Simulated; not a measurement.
# Se2Cr6, PBE with spin-orbit coupling: a self-consistent calculation at fixed positions

Program: an electronic-structure code (development build), plane waves with its own PAW datasets. The cell is a known structure type with other elements put in, at an estimated volume. It was generated, and needn't be a real material.

## Input

Lengths are in Å, energies in eV and positions fractional. Keys for the starting density, mixing and convergence are left out.

```yaml
crystal:
  lattice:
    - [4.982787, 0.0, 0.0]
    - [0.0, 4.982787, 0.0]
    - [0.0, 0.0, 4.982787]
  atoms:
    - { symbol: Se, position: [0.0, 0.0, 0.0] }
    - { symbol: Se, position: [0.5, 0.5, 0.5] }
    - { symbol: Cr, position: [0.25, 0.0, 0.5] }
    - { symbol: Cr, position: [0.5, 0.75, 0.0] }
    - { symbol: Cr, position: [0.75, 0.0, 0.5] }
    - { symbol: Cr, position: [0.5, 0.25, 0.0] }
    - { symbol: Cr, position: [0.0, 0.5, 0.75] }
    - { symbol: Cr, position: [0.0, 0.5, 0.25] }
kpoints:
  mp_grid: { grid: [4, 4, 4], shift: [0.0, 0.0, 0.0] }
magnetization:
  noncollinear: true
  spin_orbit: true
scf:
  occupations: { method: fermi_dirac }
hamiltonian:
  pseudopotentials: { kind: paw_fr }
  xc: pbe
basis:
  ecutwfc: 420
```

## Result

- Free energy: -31200.8920 eV per cell, -3900.1115 eV per atom (its zero depends on the PAW datasets)
- Energy extrapolated to zero smearing: -31200.6842 eV per cell
- Valence electrons: 116
- k-points at the start of the run: 10
- Spin: spinor wavefunctions, with every site's spin moment under 0.01 μB

Electrons near each atom are the smooth valence density's integral over a sphere (radii in Å: Se 1.40, Cr 1.40). The spheres may overlap, only waves up to 11 Å⁻¹ are summed, and the values aren't ionic charges.

| Atom | Electrons |
|---|---|
| Se 1 | 15.11 |
| Se 2 | 15.11 |
| Cr 3 | 13.23 |
| Cr 4 | 13.23 |
| Cr 5 | 13.23 |
| Cr 6 | 13.23 |
| Cr 7 | 13.23 |
| Cr 8 | 13.23 |

Long-wave Fourier components of the smooth valence density, as its integral over the cell times exp(-iG·r), in electrons:

| h k l | d, Å | Re | Im |
|---|---|---|---|
| 0 1 1 | 3.523 | 2.98 | 0.00 |
| 0 1 -1 | 3.523 | 2.98 | 0.00 |
| 1 0 1 | 3.523 | 2.98 | 0.00 |
| 1 0 -1 | 3.523 | 2.98 | 0.00 |
| 1 1 0 | 3.523 | 2.98 | 0.00 |
| 1 -1 0 | 3.523 | 2.98 | 0.00 |
| 0 0 2 | 2.491 | 35.5 | 0.00 |
| 0 2 0 | 2.491 | 35.5 | 0.00 |
| 2 0 0 | 2.491 | 35.5 | 0.00 |
| 0 1 2 | 2.228 | 29.3 | 0.00 |
| 0 1 -2 | 2.228 | 29.3 | 0.00 |
| 0 2 1 | 2.228 | -29.3 | 0.00 |
| 0 2 -1 | 2.228 | -29.3 | 0.00 |
| 1 0 2 | 2.228 | -29.3 | 0.00 |

This state isn't known to be the ground state.
